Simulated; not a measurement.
# Mg6Ir2I, B3LYP: a self-consistent calculation at fixed positions

Program: an electronic-structure code (development build), plane waves with its own PAW datasets. The cell is a crystal's, with a point defect. It was generated, and needn't be a real material.

## Input

Lengths are in Å, energies in eV and positions fractional. Keys for the starting density, mixing and convergence are left out.

```yaml
crystal:
  lattice:
    - [4.949985, -0.035449, -0.029677]
    - [-2.505692, 4.297365, 0.042716]
    - [-0.053684, 0.058231, 8.790142]
  atoms:
    - { symbol: Mg, position: [0.338455, 0.679332, 0.587415] }
    - { symbol: Mg, position: [0.6261, 0.315653, 0.087345] }
    - { symbol: Mg, position: [0.324271, 0.654803, 0.907621] }
    - { symbol: Mg, position: [0.670619, 0.333678, 0.424123] }
    - { symbol: Mg, position: [0.00995, 0.999519, 0.245283] }
    - { symbol: Mg, position: [0.98033, 0.997386, 0.742364] }
    - { symbol: Ir, position: [0.33341, 0.657643, 0.257451] }
    - { symbol: Ir, position: [0.686383, 0.328775, 0.761745] }
    - { symbol: I, position: [0.890969, 0.874004, 0.488223] }
kpoints:
  mp_grid: { grid: [3, 3, 1], shift: [0, 0, 0] }
magnetization:
  spin_polarized: false
scf:
  occupations: { method: fermi_dirac }
hamiltonian:
  pseudopotentials: { kind: paw }
  xc: b3lyp
basis:
  ecutwfc: 420
```

## Result

The hybrid ran on the mesh above. Its free energy and density were then corrected to a 4×4×2 mesh, by adding the change that a BLYP run showed between the two meshes.

- Free energy: -42985.4510 eV per cell, -4776.1612 eV per atom (its zero depends on the PAW datasets)
- Valence electrons: 111
- k-points at the start of the run: 5
- Spin: not polarised

Electrons near each atom are the smooth valence density's integral over a sphere (radii in Å: Mg 1.40, Ir 1.40, I 1.40). The spheres may overlap, only waves up to 11 Å⁻¹ are summed, and the values aren't ionic charges.

| Atom | Electrons |
|---|---|
| Mg 1 | 9.07 |
| Mg 2 | 8.83 |
| Mg 3 | 8.83 |
| Mg 4 | 9.12 |
| Mg 5 | 9.40 |
| Mg 6 | 9.30 |
| Ir 7 | 15.85 |
| Ir 8 | 15.86 |
| I 9 | 15.59 |

Long-wave Fourier components of the smooth valence density, as its integral over the cell times exp(-iG·r), in electrons:

| h k l | d, Å | Re | Im |
|---|---|---|---|
| 0 0 1 | 8.789 | -15.9 | -0.33 |
| 0 0 2 | 4.395 | -14.6 | 3.45 |
| 1 -1 0 | 4.311 | -0.80 | -0.06 |
| 0 1 0 | 4.279 | -3.57 | 8.23 |
| 1 0 0 | 4.258 | -3.06 | 8.03 |
| 1 -1 -1 | 3.897 | -16.1 | 3.90 |
| 0 1 1 | 3.867 | -1.25 | -11.0 |
| 1 -1 1 | 3.845 | -5.90 | -4.17 |
| 1 0 -1 | 3.838 | -0.87 | -8.98 |
| 0 1 -1 | 3.828 | -16.2 | -10.1 |
| 1 0 1 | 3.826 | -19.8 | -6.71 |
| 1 -1 -2 | 3.104 | 1.26 | -2.63 |
| 0 1 2 | 3.086 | -4.13 | 3.71 |
| 1 0 -2 | 3.064 | -2.99 | 5.09 |

This state isn't known to be the ground state.
